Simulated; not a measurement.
# O12Cr2Sr4Mo2, PBE +U: a self-consistent calculation at fixed positions

Program: an electronic-structure code (development build), plane waves with its own PAW datasets. The cell is a known structure type with other elements put in, at an estimated volume. It was generated, and needn't be a real material.

## Input

Lengths are in Å, energies in eV and positions fractional. Keys for the starting density, mixing and convergence are left out.

```yaml
crystal:
  lattice:
    - [0.0, 3.95106192, 3.95106192]
    - [3.95106192, 0.0, 3.95106192]
    - [7.90212383, 7.90212383, 0.0]
  atoms:
    - { symbol: O, position: [0.75, 0.25, 0.125] }
    - { symbol: O, position: [0.75, 0.25, 0.625] }
    - { symbol: O, position: [0.25, 0.75, 0.125] }
    - { symbol: O, position: [0.25, 0.75, 0.625] }
    - { symbol: O, position: [0.25, 0.75, 0.375] }
    - { symbol: O, position: [0.25, 0.75, 0.875] }
    - { symbol: O, position: [0.75, 0.25, 0.375] }
    - { symbol: O, position: [0.75, 0.25, 0.875] }
    - { symbol: O, position: [0.25, 0.25, 0.375] }
    - { symbol: O, position: [0.25, 0.25, 0.875] }
    - { symbol: O, position: [0.75, 0.75, 0.125] }
    - { symbol: O, position: [0.75, 0.75, 0.625] }
    - { symbol: Cr, position: [0.5, 0.5, 0.25] }
    - { symbol: Cr, position: [0.5, 0.5, 0.75] }
    - { symbol: Sr, position: [0.25, 0.25, 0.125] }
    - { symbol: Sr, position: [0.25, 0.25, 0.625] }
    - { symbol: Sr, position: [0.75, 0.75, 0.375] }
    - { symbol: Sr, position: [0.75, 0.75, 0.875] }
    - { symbol: Mo, position: [0.0, 0.0, 0.0] }
    - { symbol: Mo, position: [0.0, 0.0, 0.5] }
kpoints:
  mp_grid: { grid: [4, 4, 2], shift: [0.0, 0.0, 0.0] }
magnetization:
  spin_polarized: true
scf:
  occupations: { method: fermi_dirac }
hamiltonian:
  pseudopotentials: { kind: paw }
  xc: pbe
  hubbard:
    projectors: all-electron-ortho-atomic
    sites: [{ species: Cr, l: d, u: 7.12, j: 0.67 }]
total_charge: 1
basis:
  ecutwfc: 420
```

## Result

- Free energy: -37678.2318 eV per cell, -1883.9116 eV per atom (its zero depends on the PAW datasets)
- Energy extrapolated to zero smearing: -37678.1616 eV per cell
- Valence electrons: 167
- k-points at the start of the run: 20 (the crystal's symmetry wasn't imposed)
- Spin: collinear
- Total spin moment of the cell: about 5.1 μB

Electrons near each atom are the smooth valence density's integral over a sphere (radii in Å: O 0.95, Cr 1.40, Sr 1.40, Mo 1.40). The spheres may overlap, only waves up to 11 Å⁻¹ are summed, and the values aren't ionic charges. The spin moments are the program's own, from other spheres that don't overlap.

| Atom | Electrons | Spin moment, μB |
|---|---|---|
| O 1 | 5.72 | 0.00 |
| O 2 | 5.72 | 0.00 |
| O 3 | 5.72 | 0.00 |
| O 4 | 5.72 | 0.00 |
| O 5 | 5.72 | 0.00 |
| O 6 | 5.72 | 0.00 |
| O 7 | 5.72 | 0.00 |
| O 8 | 5.72 | 0.00 |
| O 9 | 5.72 | 0.00 |
| O 10 | 5.72 | 0.00 |
| O 11 | 5.72 | 0.00 |
| O 12 | 5.72 | 0.00 |
| Cr 13 | 14.00 | 2.37 |
| Cr 14 | 14.00 | 2.37 |
| Sr 15 | 8.01 | 0.00 |
| Sr 16 | 8.01 | 0.00 |
| Sr 17 | 8.01 | 0.00 |
| Sr 18 | 8.01 | 0.00 |
| Mo 19 | 13.28 | -0.24 |
| Mo 20 | 13.28 | -0.24 |

Long-wave Fourier components of the smooth valence density, as its integral over the cell times exp(-iG·r), in electrons:

| h k l | d, Å | Re | Im |
|---|---|---|---|
| 0 1 0 | 4.562 | -2.04 | 0.00 |
| 1 0 0 | 4.562 | -2.04 | 0.00 |
| 1 1 2 | 4.562 | -2.04 | 0.00 |
| 0 0 2 | 4.562 | -2.04 | 0.00 |
| 1 1 0 | 3.951 | 36.3 | 0.00 |
| 0 1 2 | 3.951 | 36.3 | 0.00 |
| 1 0 2 | 3.951 | 36.3 | 0.00 |
| 2 1 2 | 2.794 | 31.2 | 0.00 |
| 1 2 2 | 2.794 | 31.2 | 0.00 |
| 1 -1 0 | 2.794 | 31.2 | 0.00 |
| 1 0 -2 | 2.794 | 31.2 | 0.00 |
| 0 1 -2 | 2.794 | 31.2 | 0.00 |
| 1 1 4 | 2.794 | 31.2 | 0.00 |
| 2 2 2 | 2.383 | -4.19 | 0.00 |

This state isn't known to be the ground state.
